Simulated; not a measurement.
# CdSbAuSn3Lu3Pd3, PBE +U: a self-consistent calculation at fixed positions

Program: an electronic-structure code (development build), plane waves with its own PAW datasets. The cell is a stack of two films. It was generated, and needn't be a real material.

## Input

Lengths are in Å, energies in eV and positions fractional. Keys for the starting density, mixing and convergence are left out.

```yaml
crystal:
  lattice:
    - [4.479829, 0.009161, -0.001856]
    - [2.247848, 3.886576, -0.002298]
    - [-0.006671, -0.005689, 16.092292]
  atoms:
    - { symbol: Cd, position: [0.090523, 0.631232, 0.157992] }
    - { symbol: Sb, position: [0.442777, 0.940617, 0.0597] }
    - { symbol: Au, position: [0.783497, 0.286155, 0.104422] }
    - { symbol: Sn, position: [0.349753, 0.674797, 0.312978] }
    - { symbol: Sn, position: [0.69862, 0.991662, 0.548194] }
    - { symbol: Sn, position: [0.030029, 0.328288, 0.783979] }
    - { symbol: Lu, position: [0.015679, 0.344106, 0.42949] }
    - { symbol: Lu, position: [0.352974, 0.671918, 0.669707] }
    - { symbol: Lu, position: [0.666103, 0.020823, 0.904315] }
    - { symbol: Pd, position: [0.666923, 0.018912, 0.363322] }
    - { symbol: Pd, position: [0.01254, 0.338581, 0.614989] }
    - { symbol: Pd, position: [0.344863, 0.66608, 0.850126] }
kpoints:
  mp_grid: { grid: [5, 5, 2], shift: [0.0, 0.5, 0.5] }
magnetization:
  spin_polarized: true
scf:
  occupations: { method: fermi_dirac }
hamiltonian:
  pseudopotentials: { kind: paw }
  xc: pbe
  hubbard:
    projectors: all-electron-ortho-atomic
    sites: [{ species: Pd, l: d, u: 4.47, j: 0.67 }]
basis:
  ecutwfc: 420
```

## Result

- Free energy: -111078.7856 eV per cell, -9256.5655 eV per atom (its zero depends on the PAW datasets)
- Energy extrapolated to zero smearing: -111078.6740 eV per cell
- Valence electrons: 225
- k-points at the start of the run: 25
- Spin: collinear, with every site's spin moment under 0.01 μB

Electrons near each atom are the smooth valence density's integral over a sphere (radii in Å: Cd 1.40, Sb 1.40, Au 1.40, Sn 1.40, Lu 1.40, Pd 1.40). The spheres may overlap, only waves up to 11 Å⁻¹ are summed, and the values aren't ionic charges.

| Atom | Electrons |
|---|---|
| Cd 1 | 18.87 |
| Sb 2 | 13.30 |
| Au 3 | 18.03 |
| Sn 4 | 12.33 |
| Sn 5 | 12.35 |
| Sn 6 | 12.42 |
| Lu 7 | 22.88 |
| Lu 8 | 22.93 |
| Lu 9 | 22.94 |
| Pd 10 | 17.53 |
| Pd 11 | 17.63 |
| Pd 12 | 17.57 |

Long-wave Fourier components of the smooth valence density, as its integral over the cell times exp(-iG·r), in electrons:

| h k l | d, Å | Re | Im |
|---|---|---|---|
| 0 0 1 | 16.092 | -4.54 | 9.11 |
| 0 0 2 | 8.046 | 2.02 | -0.29 |
| 0 0 3 | 5.364 | -2.82 | -16.4 |
| 0 0 4 | 4.023 | -77.9 | 1.17 |
| 1 1 0 | 3.887 | 1.42 | 2.66 |
| 0 1 0 | 3.882 | -4.31 | -0.88 |
| 1 0 0 | 3.873 | 3.76 | 0.00 |
| 1 1 -1 | 3.779 | -0.65 | 7.36 |
| 1 1 1 | 3.777 | 26.4 | 25.3 |
| 0 1 -1 | 3.774 | 19.4 | 17.8 |
| 0 1 1 | 3.773 | 10.1 | 10.6 |
| 1 0 -1 | 3.766 | -36.4 | 17.1 |
| 1 0 1 | 3.765 | -8.79 | -5.32 |
| 1 1 -2 | 3.502 | -12.7 | 12.8 |

This state isn't known to be the ground state.
